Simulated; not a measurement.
# Au2In4, r2SCAN: a self-consistent calculation at fixed positions

Program: an electronic-structure code (development build), plane waves with its own PAW datasets. The cell is a known structure type with other elements put in, then strained and with its atoms displaced. It was generated, and needn't be a real material.

## Input

Lengths are in Å, energies in eV and positions fractional. Keys for the starting density, mixing and convergence are left out.

```yaml
crystal:
  lattice:
    - [-0.035562, -0.018634, 5.476948]
    - [3.445028, -3.563917, 2.727501]
    - [3.532698, 3.616025, -2.773605]
  atoms:
    - { symbol: Au, position: [0.197344, 0.029557, 0.945609] }
    - { symbol: Au, position: [0.746642, 0.061935, 0.03577] }
    - { symbol: In, position: [0.632643, 0.479915, 0.783369] }
    - { symbol: In, position: [0.128336, 0.17147, 0.484148] }
    - { symbol: In, position: [0.372054, 0.487024, 0.283623] }
    - { symbol: In, position: [0.835081, 0.766864, 0.534295] }
kpoints:
  mp_grid: { grid: [4, 4, 4], shift: [0.5, 0.0, 0.0] }
magnetization:
  spin_polarized: false
scf:
  occupations: { method: fermi_dirac }
  lower_state_search: "off"
hamiltonian:
  pseudopotentials: { kind: paw }
  xc: r2scan
basis:
  ecutwfc: 500
```

## Result

- Free energy: -48774.2055 eV per cell, -8129.0343 eV per atom (its zero depends on the PAW datasets)
- Energy extrapolated to zero smearing: -48774.1691 eV per cell
- Valence electrons: 90
- k-points at the start of the run: 32
- Spin: not polarised

Electrons near each atom are the smooth valence density's integral over a sphere (radii in Å: Au 1.40, In 1.40). The spheres may overlap, only waves up to 11 Å⁻¹ are summed, and the values aren't ionic charges.

| Atom | Electrons |
|---|---|
| Au 1 | 17.90 |
| Au 2 | 17.95 |
| In 3 | 11.54 |
| In 4 | 11.50 |
| In 5 | 11.49 |
| In 6 | 11.39 |

Long-wave Fourier components of the smooth valence density, as its integral over the cell times exp(-iG·r), in electrons:

| h k l | d, Å | Re | Im |
|---|---|---|---|
| 0 0 1 | 5.034 | 9.83 | 2.97 |
| 0 1 0 | 4.961 | 15.5 | -9.87 |
| 1 1 -1 | 4.364 | -1.33 | 0.93 |
| 1 0 0 | 4.336 | 2.95 | 2.33 |
| 1 0 -1 | 4.335 | 1.05 | 0.74 |
| 1 1 0 | 4.281 | 10.2 | -3.07 |
| 0 1 -1 | 3.580 | 22.2 | -9.71 |
| 0 1 1 | 3.488 | 16.8 | -6.64 |
| 1 1 -2 | 2.780 | -25.4 | -7.90 |
| 1 0 1 | 2.752 | -10.9 | 3.82 |
| 1 0 -2 | 2.751 | 4.44 | 4.24 |
| 1 -1 0 | 2.741 | 23.2 | -1.60 |
| 1 2 -1 | 2.741 | 20.8 | 9.63 |
| 2 1 -1 | 2.738 | 4.16 | 10.2 |

This state isn't known to be the ground state.
